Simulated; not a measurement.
# Sr2NBr, LDA with spin-orbit coupling: a self-consistent calculation at fixed positions

Program: an electronic-structure code (development build), plane waves with its own PAW datasets. The cell is strained, with displaced atoms. It was generated, and needn't be a real material.

## Input

Lengths are in Å, energies in eV and positions fractional. Keys for the starting density, mixing and convergence are left out.

```yaml
crystal:
  lattice:
    - [3.944107, 0.05378, 0.01784]
    - [-1.925479, 3.448554, 0.026245]
    - [0.001974, -2.241796, 7.238325]
  atoms:
    - { symbol: Sr, position: [0.227214, 0.461109, 0.680514] }
    - { symbol: Sr, position: [0.774339, 0.543993, 0.317826] }
    - { symbol: "N", position: [0.496055, 0.987625, 0.497689] }
    - { symbol: Br, position: [0.999292, 0.994878, 0.002219] }
kpoints:
  mp_grid: { grid: [5, 5, 3], shift: [0.5, 0.0, 0.5] }
magnetization:
  noncollinear: true
  spin_orbit: true
scf:
  occupations: { method: fermi_dirac }
hamiltonian:
  pseudopotentials: { kind: paw_fr }
  xc: lda
basis:
  ecutwfc: 420
```

## Result

- Free energy: -9963.4499 eV per cell, -2490.8625 eV per atom (its zero depends on the PAW datasets)
- Energy extrapolated to zero smearing: -9963.4499 eV per cell
- Valence electrons: 32
- k-points at the start of the run: 38
- Spin: spinor wavefunctions, with every site's spin moment under 0.01 μB

Electrons near each atom are the smooth valence density's integral over a sphere (radii in Å: Sr 1.40, N 1.02, Br 1.40). The spheres may overlap, only waves up to 11 Å⁻¹ are summed, and the values aren't ionic charges.

| Atom | Electrons |
|---|---|
| Sr 1 | 8.11 |
| Sr 2 | 8.11 |
| N 3 | 4.63 |
| Br 4 | 6.10 |

Long-wave Fourier components of the smooth valence density, as the integral over the cell of the density times exp(-iG·r), in electrons:

| h k l | d, Å | Re | Im |
|---|---|---|---|
| 0 0 1 | 7.260 | -5.97 | -0.20 |
| 0 0 2 | 3.630 | 0.62 | -0.07 |
| 1 0 0 | 3.436 | 1.19 | -0.09 |
| 0 1 -1 | 3.420 | 1.41 | -0.13 |
| 1 -1 0 | 3.351 | 0.71 | 0.12 |
| 0 1 0 | 3.329 | -2.80 | 0.57 |
| 1 0 -1 | 3.289 | -2.72 | 0.20 |
| 1 -1 1 | 3.235 | -2.60 | -0.44 |
| 1 0 1 | 2.950 | 14.0 | 0.12 |
| 0 1 -2 | 2.902 | 13.5 | 0.15 |
| 1 -1 -1 | 2.881 | 13.7 | -0.23 |
| 0 1 1 | 2.743 | 4.51 | -0.30 |
| 1 0 -2 | 2.691 | 4.45 | 0.01 |
| 1 -1 2 | 2.672 | 4.62 | 0.07 |

This state isn't known to be the ground state.
